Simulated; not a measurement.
# CaLu2Se6, a composed functional: a self-consistent calculation at fixed positions

Program: an electronic-structure code (development build), plane waves with its own PAW datasets. The cell is a known structure type with other elements put in, then strained and with its atoms displaced. It was generated, and needn't be a real material.

## Input

Lengths are in Å, energies in eV and positions fractional. Keys for the starting density, mixing and convergence are left out.

```yaml
crystal:
  lattice:
    - [0.080691, 5.434965, 0.039339]
    - [4.024367, 0.058969, -0.031239]
    - [2.135925, 2.670219, -10.792208]
  atoms:
    - { symbol: Ca, position: [0.065039, 0.972766, 0.98297] }
    - { symbol: Lu, position: [0.354938, 0.828567, 0.342192] }
    - { symbol: Lu, position: [0.664928, 0.183997, 0.634421] }
    - { symbol: Se, position: [0.232345, 0.254482, 0.54003] }
    - { symbol: Se, position: [0.76374, 0.798512, 0.447648] }
    - { symbol: Se, position: [0.635695, 0.426233, 0.20681] }
    - { symbol: Se, position: [0.156539, 0.354834, 0.213746] }
    - { symbol: Se, position: [0.315913, 0.611902, 0.787803] }
    - { symbol: Se, position: [0.890548, 0.622229, 0.785389] }
kpoints:
  mp_grid: { grid: [4, 5, 2], shift: [0.5, 0.5, 0.0] }
magnetization:
  spin_polarized: false
scf:
  occupations: { method: fermi_dirac, width: 0.0241 }
  lower_state_search: "off"
hamiltonian:
  pseudopotentials: { kind: paw }
  xc: { exchange: r2scan, correlation: pbesol }
basis:
  ecutwfc: 500
```

## Result

- Free energy: -64253.4802 eV per cell, -7139.2756 eV per atom (its zero depends on the PAW datasets)
- Energy extrapolated to zero smearing: -64253.4753 eV per cell
- Valence electrons: 156
- k-points at the start of the run: 20
- Spin: not polarised

Electrons near each atom are the smooth valence density's integral over a sphere (radii in Å: Ca 1.40, Lu 1.40, Se 1.40). The spheres may overlap, only waves up to 11 Å⁻¹ are summed, and the values aren't ionic charges.

| Atom | Electrons |
|---|---|
| Ca 1 | 8.24 |
| Lu 2 | 22.88 |
| Lu 3 | 22.73 |
| Se 4 | 15.14 |
| Se 5 | 15.14 |
| Se 6 | 15.07 |
| Se 7 | 15.05 |
| Se 8 | 15.16 |
| Se 9 | 15.11 |

Long-wave Fourier components of the smooth valence density, as its integral over the cell times exp(-iG·r), in electrons:

| h k l | d, Å | Re | Im |
|---|---|---|---|
| 0 0 1 | 10.794 | -35.0 | -2.20 |
| 0 0 2 | 5.397 | -29.6 | 0.88 |
| 1 0 0 | 5.287 | -10.6 | -6.59 |
| 1 0 1 | 5.250 | 2.06 | 3.44 |
| 1 0 -1 | 4.367 | 34.2 | -15.6 |
| 1 0 2 | 4.306 | 31.4 | 8.48 |
| 0 1 1 | 3.966 | -13.0 | 2.27 |
| 0 1 0 | 3.943 | -10.6 | 1.18 |
| 0 0 3 | 3.598 | -7.52 | 6.97 |
| 0 1 2 | 3.535 | -23.6 | -1.09 |
| 0 1 -1 | 3.488 | -18.7 | 6.40 |
| 1 0 -2 | 3.405 | -8.75 | 1.61 |
| 1 0 3 | 3.356 | -9.46 | -4.83 |
| 1 1 1 | 3.280 | -15.8 | -2.20 |

This state isn't known to be the ground state.
